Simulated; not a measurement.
# O2Si4N4, HSE06: a self-consistent calculation at fixed positions

Program: an electronic-structure code (development build), plane waves with its own PAW datasets. The cell is strained, with displaced atoms. It was generated, and needn't be a real material.

## Input

Lengths are in Å, energies in eV and positions fractional. Keys for the starting density, mixing and convergence are left out.

```yaml
crystal:
  lattice:
    - [4.512543, 2.819346, 0.013351]
    - [4.46959, -2.749957, 0.003608]
    - [-0.00927, -0.008602, -4.953527]
  atoms:
    - { symbol: O, position: [0.223945, 0.794741, 0.758461] }
    - { symbol: O, position: [0.75255, 0.227709, 0.250863] }
    - { symbol: Si, position: [0.343641, 0.016387, 0.711522] }
    - { symbol: Si, position: [0.637484, 0.93503, 0.21728] }
    - { symbol: Si, position: [0.959835, 0.665686, 0.700996] }
    - { symbol: Si, position: [0.042791, 0.308689, 0.248756] }
    - { symbol: "N", position: [0.325485, 0.134539, 0.382554] }
    - { symbol: "N", position: [0.660464, 0.89963, 0.865122] }
    - { symbol: "N", position: [0.890532, 0.690333, 0.386595] }
    - { symbol: "N", position: [0.103616, 0.339477, 0.866748] }
kpoints:
  mp_grid: { grid: [2, 2, 2], shift: [0, 0, 0] }
magnetization:
  spin_polarized: false
scf:
  occupations: { method: fermi_dirac, width: 0.022 }
hamiltonian:
  pseudopotentials: { kind: paw }
  xc: hse06
basis:
  ecutwfc: 420
```

## Result

The hybrid ran on the mesh above. Its free energy and density were then corrected to a 4×4×4 mesh, by adding the change that a PBE run showed between the two meshes.

- Free energy: -5222.9897 eV per cell, -522.2990 eV per atom (its zero depends on the PAW datasets)
- Valence electrons: 48
- k-points at the start of the run: 8
- Spin: not polarised

Electrons near each atom are the smooth valence density's integral over a sphere (radii in Å: O 0.95, Si 1.40, N 1.02). The spheres may overlap, only waves up to 11 Å⁻¹ are summed, and the values aren't ionic charges.

| Atom | Electrons |
|---|---|
| O 1 | 5.93 |
| O 2 | 5.76 |
| Si 3 | 6.34 |
| Si 4 | 5.49 |
| Si 5 | 5.80 |
| Si 6 | 5.40 |
| N 7 | 5.55 |
| N 8 | 5.37 |
| N 9 | 5.45 |
| N 10 | 5.20 |

Long-wave Fourier components of the smooth valence density, as its integral over the cell times exp(-iG·r), in electrons:

| h k l | d, Å | Re | Im |
|---|---|---|---|
| 0 0 1 | 4.954 | -1.15 | 0.74 |
| 1 0 0 | 4.766 | 5.10 | -0.13 |
| 0 1 0 | 4.700 | 6.93 | -0.15 |
| 1 1 0 | 4.491 | -10.9 | 0.35 |
| 1 0 -1 | 3.443 | -10.2 | 0.67 |
| 1 0 1 | 3.426 | 8.98 | 2.07 |
| 0 1 1 | 3.411 | -9.94 | -0.62 |
| 0 1 -1 | 3.408 | 9.94 | -1.87 |
| 1 1 -1 | 3.333 | -0.44 | -0.16 |
| 1 1 1 | 3.321 | 2.42 | -1.09 |
| 1 -1 0 | 2.784 | -6.05 | -0.88 |
| 2 1 0 | 2.654 | -6.22 | 0.21 |
| 1 2 0 | 2.620 | -4.26 | 0.20 |
| 0 0 2 | 2.477 | -9.45 | 11.9 |

This state isn't known to be the ground state.
